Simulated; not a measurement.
# NdInAg2, PBE: a self-consistent calculation at fixed positions

Program: an electronic-structure code (development build), plane waves with its own PAW datasets. The cell is a crystal's, with a point defect. It was generated, and needn't be a real material.

## Input

Lengths are in Å, energies in eV and positions fractional. Keys for the starting density, mixing and convergence are left out.

```yaml
crystal:
  lattice:
    - [0.107094, 3.580868, 3.697889]
    - [3.589856, 0.004376, 3.800607]
    - [3.40095, 3.494678, 0.193283]
  atoms:
    - { symbol: Nd, position: [0.497314, 0.507829, 0.508353] }
    - { symbol: In, position: [0.239651, 0.253046, 0.254182] }
    - { symbol: Ag, position: [0.741175, 0.754287, 0.743379] }
    - { symbol: Ag, position: [0.993258, 0.009318, 0.993732] }
kpoints:
  mp_grid: { grid: [5, 4, 5], shift: [0.0, 0.0, 0.5] }
magnetization:
  spin_polarized: false
scf:
  occupations: { method: fermi_dirac }
  lower_state_search: "off"
hamiltonian:
  pseudopotentials: { kind: paw }
  xc: pbe
basis:
  ecutwfc: 420
```

## Result

- Free energy: -28109.0962 eV per cell, -7027.2740 eV per atom (its zero depends on the PAW datasets)
- Energy extrapolated to zero smearing: -28108.7774 eV per cell
- Valence electrons: 65
- k-points at the start of the run: 51
- Spin: not polarised

Electrons near each atom are the smooth valence density's integral over a sphere (radii in Å: Nd 1.40, In 1.40, Ag 1.40). The spheres may overlap, only waves up to 11 Å⁻¹ are summed, and the values aren't ionic charges.

| Atom | Electrons |
|---|---|
| Nd 1 | 11.60 |
| In 2 | 11.57 |
| Ag 3 | 18.08 |
| Ag 4 | 18.01 |

Long-wave Fourier components of the smooth valence density, as its integral over the cell times exp(-iG·r), in electrons:

| h k l | d, Å | Re | Im |
|---|---|---|---|
| 1 1 1 | 4.199 | 7.04 | -4.48 |
| 0 1 0 | 4.198 | 6.34 | 5.21 |
| 1 0 0 | 4.037 | 5.95 | 6.11 |
| 0 0 1 | 3.907 | 5.37 | 6.62 |
| 1 1 0 | 3.642 | -0.70 | -1.30 |
| 1 0 1 | 3.534 | -0.76 | -0.85 |
| 0 1 1 | 3.432 | -0.87 | -0.86 |
| 1 2 1 | 2.609 | 34.3 | -0.62 |
| 2 1 1 | 2.571 | 33.7 | 2.31 |
| 0 1 -1 | 2.503 | 32.8 | -1.75 |
| 1 -1 0 | 2.494 | 32.7 | 2.83 |
| 1 1 2 | 2.432 | 31.7 | 1.15 |
| 1 0 -1 | 2.399 | 31.3 | 1.03 |
| 2 2 1 | 2.243 | 4.91 | 4.64 |

This state isn't known to be the ground state.
